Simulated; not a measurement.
# N6CaH2W, a composed functional: a self-consistent calculation at fixed positions

Program: an electronic-structure code (development build), plane waves with its own PAW datasets. The cell is a known structure type with other elements put in, then strained and with its atoms displaced. It was generated, and needn't be a real material.

## Input

Lengths are in Å, energies in eV and positions fractional. Keys for the starting density, mixing and convergence are left out.

```yaml
crystal:
  lattice:
    - [0.038869, 5.211913, 0.026573]
    - [5.231963, 0.038869, 0.027659]
    - [2.615833, 2.606577, -3.699558]
  atoms:
    - { symbol: "N", position: [0.328901, 0.18552, 0.013552] }
    - { symbol: "N", position: [0.224358, 0.766152, 0.995064] }
    - { symbol: "N", position: [0.720216, 0.823912, 0.977412] }
    - { symbol: "N", position: [0.80969, 0.257673, 0.002495] }
    - { symbol: Ca, position: [0.46078, 0.501518, 0.047721] }
    - { symbol: H, position: [0.773219, 0.262332, 0.46243] }
    - { symbol: H, position: [0.268426, 0.721455, 0.515777] }
    - { symbol: W, position: [0.012044, 0.99357, 0.039789] }
    - { symbol: "N", position: [0.225387, 0.18165, 0.527484] }
    - { symbol: "N", position: [0.719653, 0.792742, 0.515544] }
kpoints:
  mp_grid: { grid: [4, 4, 5], shift: [0.0, 0.0, 0.5] }
magnetization:
  spin_polarized: false
scf:
  occupations: { method: fermi_dirac }
  lower_state_search: "off"
hamiltonian:
  pseudopotentials: { kind: paw }
  xc:
    exchange: { pbe: { weight: 1.0, kappa: 1.154, mu: 0.2341 } }
    correlation: pbesol
basis:
  ecutwfc: 420
```

## Result

- Free energy: -14582.5055 eV per cell, -1458.2506 eV per atom (its zero depends on the PAW datasets)
- Energy extrapolated to zero smearing: -14582.3893 eV per cell
- Valence electrons: 56
- k-points at the start of the run: 42
- Spin: not polarised

Electrons near each atom are the smooth valence density's integral over a sphere (radii in Å: N 1.02, Ca 1.40, H 0.66, W 1.40). The spheres may overlap, only waves up to 11 Å⁻¹ are summed, and the values aren't ionic charges.

| Atom | Electrons |
|---|---|
| N 1 | 4.77 |
| N 2 | 5.23 |
| N 3 | 4.58 |
| N 4 | 4.86 |
| Ca 5 | 10.62 |
| H 6 | 0.39 |
| H 7 | 0.40 |
| W 8 | 15.14 |
| N 9 | 4.71 |
| N 10 | 4.81 |

Long-wave Fourier components of the smooth valence density, as its integral over the cell times exp(-iG·r), in electrons:

| h k l | d, Å | Re | Im |
|---|---|---|---|
| 0 1 0 | 4.303 | 8.78 | 0.60 |
| 1 0 0 | 4.291 | 1.94 | -2.41 |
| 0 1 1 | 4.261 | 2.60 | 0.28 |
| 1 0 1 | 4.251 | 1.35 | -2.58 |
| 0 0 1 | 3.726 | 21.5 | -2.97 |
| 1 1 1 | 3.720 | 21.0 | -2.13 |
| 1 -1 0 | 3.665 | 19.1 | 1.09 |
| 1 1 0 | 2.652 | 6.67 | -0.46 |
| 0 2 1 | 2.616 | 6.31 | -1.44 |
| 1 1 2 | 2.614 | 5.22 | -5.04 |
| 1 -1 1 | 2.613 | 4.31 | -2.61 |
| 1 -1 -1 | 2.613 | 4.79 | 1.50 |
| 2 0 1 | 2.606 | 8.47 | 1.71 |
| 0 1 -1 | 2.253 | 1.84 | -0.29 |

This state isn't known to be the ground state.
